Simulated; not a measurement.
# Cr2F6Rb2, PBE: a self-consistent calculation at fixed positions

Program: an electronic-structure code (development build), plane waves with its own PAW datasets. The cell is a known structure type with other elements put in, at an estimated volume. It was generated, and needn't be a real material.

## Input

Lengths are in Å, energies in eV and positions fractional. Keys for the starting density, mixing and convergence are left out.

```yaml
crystal:
  lattice:
    - [0.0, 4.22376668, 4.22376668]
    - [4.22376668, 0.0, 4.22376668]
    - [4.22376668, 4.22376668, 0.0]
  atoms:
    - { symbol: Cr, position: [0.0, 0.0, 0.0], spin: 3.0 }
    - { symbol: Cr, position: [0.5, 0.5, 0.5], spin: 3.0 }
    - { symbol: F, position: [0.75, 0.25, 0.25] }
    - { symbol: F, position: [0.25, 0.75, 0.75] }
    - { symbol: F, position: [0.25, 0.75, 0.25] }
    - { symbol: F, position: [0.75, 0.25, 0.75] }
    - { symbol: F, position: [0.25, 0.25, 0.75] }
    - { symbol: F, position: [0.75, 0.75, 0.25] }
    - { symbol: Rb, position: [0.25, 0.25, 0.25] }
    - { symbol: Rb, position: [0.75, 0.75, 0.75] }
kpoints:
  mp_grid: { grid: [4, 4, 4], shift: [0.0, 0.0, 0.0] }
magnetization:
  spin_polarized: true
scf:
  occupations: { method: fermi_dirac }
hamiltonian:
  pseudopotentials: { kind: paw }
  xc: pbe
basis:
  ecutwfc: 420
```

## Result

- Free energy: -18148.4600 eV per cell, -1814.8460 eV per atom (its zero depends on the PAW datasets)
- Energy extrapolated to zero smearing: -18148.4210 eV per cell
- Valence electrons: 88
- k-points at the start of the run: 8
- Spin: collinear
- Total spin moment of the cell: about 8.0 μB

Electrons near each atom are the smooth valence density's integral over a sphere (radii in Å: Cr 1.40, F 0.96, Rb 1.40). The spheres may overlap, only waves up to 11 Å⁻¹ are summed, and the values aren't ionic charges. The spin moments are the program's own, from other spheres that don't overlap.

| Atom | Electrons | Spin moment, μB |
|---|---|---|
| Cr 1 | 13.20 | 3.25 |
| Cr 2 | 13.20 | 3.25 |
| F 3 | 6.71 | 0.03 |
| F 4 | 6.71 | 0.03 |
| F 5 | 6.71 | 0.03 |
| F 6 | 6.71 | 0.03 |
| F 7 | 6.71 | 0.03 |
| F 8 | 6.71 | 0.03 |
| Rb 9 | 7.47 | 0.00 |
| Rb 10 | 7.47 | 0.00 |

Long-wave Fourier components of the smooth valence density, as the integral over the cell of the density times exp(-iG·r), in electrons:

| h k l | d, Å | Re | Im |
|---|---|---|---|
| 0 1 1 | 4.224 | 23.0 | 0.00 |
| 1 0 1 | 4.224 | 23.0 | 0.00 |
| 1 1 0 | 4.224 | 23.0 | 0.00 |
| 0 1 -1 | 2.987 | 16.0 | 0.00 |
| 1 0 -1 | 2.987 | 16.0 | 0.00 |
| 1 1 2 | 2.987 | 16.0 | 0.00 |
| 1 2 1 | 2.987 | 16.0 | 0.00 |
| 1 -1 0 | 2.987 | 16.0 | 0.00 |
| 2 1 1 | 2.987 | 16.0 | 0.00 |
| 0 0 2 | 2.439 | -18.6 | 0.00 |
| 0 2 0 | 2.439 | -18.6 | 0.00 |
| 2 0 0 | 2.439 | -18.6 | 0.00 |
| 2 2 2 | 2.439 | -18.6 | 0.00 |
| 0 2 2 | 2.112 | 44.0 | 0.00 |

This state isn't known to be the ground state.
